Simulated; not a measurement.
# Ni2Nd4O8, a composed functional: a self-consistent calculation at fixed positions

Program: an electronic-structure code (development build), plane waves with its own PAW datasets. The cell matches entry 1006026 of the Crystallography Open Database, at 0.964 times its volume per atom.

## Input

Lengths are in Å, energies in eV and positions fractional. Keys for the starting density, mixing and convergence are left out.

```yaml
crystal:
  lattice:
    - [-2.65405699, 0.0, 5.97548589]
    - [0.0, -5.52353099, 0.0]
    - [2.65405699, 0.0, 5.97548589]
  atoms:
    - { symbol: Ni, position: [0.0, 0.0, 0.0] }
    - { symbol: Ni, position: [0.5, 0.5, 0.5] }
    - { symbol: Nd, position: [0.363, 0.0173, 0.363] }
    - { symbol: Nd, position: [0.863, 0.4827, 0.863] }
    - { symbol: Nd, position: [0.637, 0.9827, 0.637] }
    - { symbol: Nd, position: [0.137, 0.5173, 0.137] }
    - { symbol: O, position: [0.7323, 0.75, 0.2323] }
    - { symbol: O, position: [0.7677, 0.25, 0.2677] }
    - { symbol: O, position: [0.2677, 0.25, 0.7677] }
    - { symbol: O, position: [0.2323, 0.75, 0.7323] }
    - { symbol: O, position: [0.1806, 0.9348, 0.1806] }
    - { symbol: O, position: [0.6806, 0.5652, 0.6806] }
    - { symbol: O, position: [0.8194, 0.0652, 0.8194] }
    - { symbol: O, position: [0.3194, 0.4348, 0.3194] }
kpoints:
  mp_grid: { grid: [4, 3, 4], shift: [0.5, 0.5, 0.5] }
magnetization:
  spin_polarized: false
scf:
  occupations: { method: fermi_dirac }
  lower_state_search: "off"
hamiltonian:
  pseudopotentials: { kind: paw }
  xc:
    exchange: { pbe: { weight: 1.0, kappa: 0.927, mu: 0.2586 } }
    correlation: pbe
basis:
  ecutwfc: 420
```

## Result

- Free energy: -45793.2510 eV per cell, -3270.9465 eV per atom (its zero depends on the PAW datasets)
- Energy extrapolated to zero smearing: -45792.2095 eV per cell
- Valence electrons: 140
- k-points at the start of the run: 12
- Spin: not polarised

Electrons near each atom are the smooth valence density's integral over a sphere (radii in Å: Ni 1.38, Nd 1.40, O 0.95). The spheres may overlap, only waves up to 11 Å⁻¹ are summed, and the values aren't ionic charges.

| Atom | Electrons |
|---|---|
| Ni 1 | 18.39 |
| Ni 2 | 18.39 |
| Nd 3 | 11.63 |
| Nd 4 | 11.63 |
| Nd 5 | 11.63 |
| Nd 6 | 11.63 |
| O 7 | 5.74 |
| O 8 | 5.74 |
| O 9 | 5.74 |
| O 10 | 5.74 |
| O 11 | 5.66 |
| O 12 | 5.66 |
| O 13 | 5.66 |
| O 14 | 5.66 |

Long-wave Fourier components of the smooth valence density, as its integral over the cell times exp(-iG·r), in electrons:

| h k l | d, Å | Re | Im |
|---|---|---|---|
| 1 0 1 | 5.976 | 33.9 | 0.00 |
| 1 1 1 | 4.056 | 5.64 | 0.00 |
| 1 -1 1 | 4.056 | -5.64 | 0.00 |
| 1 1 0 | 3.645 | 16.0 | 0.00 |
| 1 -1 0 | 3.645 | 16.0 | 0.00 |
| 0 1 1 | 3.645 | 16.0 | 0.00 |
| 0 1 -1 | 3.645 | 16.0 | 0.00 |
| 2 0 2 | 2.988 | 15.2 | 0.00 |
| 0 2 0 | 2.762 | 43.8 | 0.00 |
| 2 1 1 | 2.760 | 30.6 | 0.00 |
| 2 -1 1 | 2.760 | 30.6 | 0.00 |
| 1 1 2 | 2.760 | 30.6 | 0.00 |
| 1 -1 2 | 2.760 | 30.6 | 0.00 |
| 1 0 -1 | 2.654 | 47.9 | 0.00 |

This state isn't known to be the ground state.
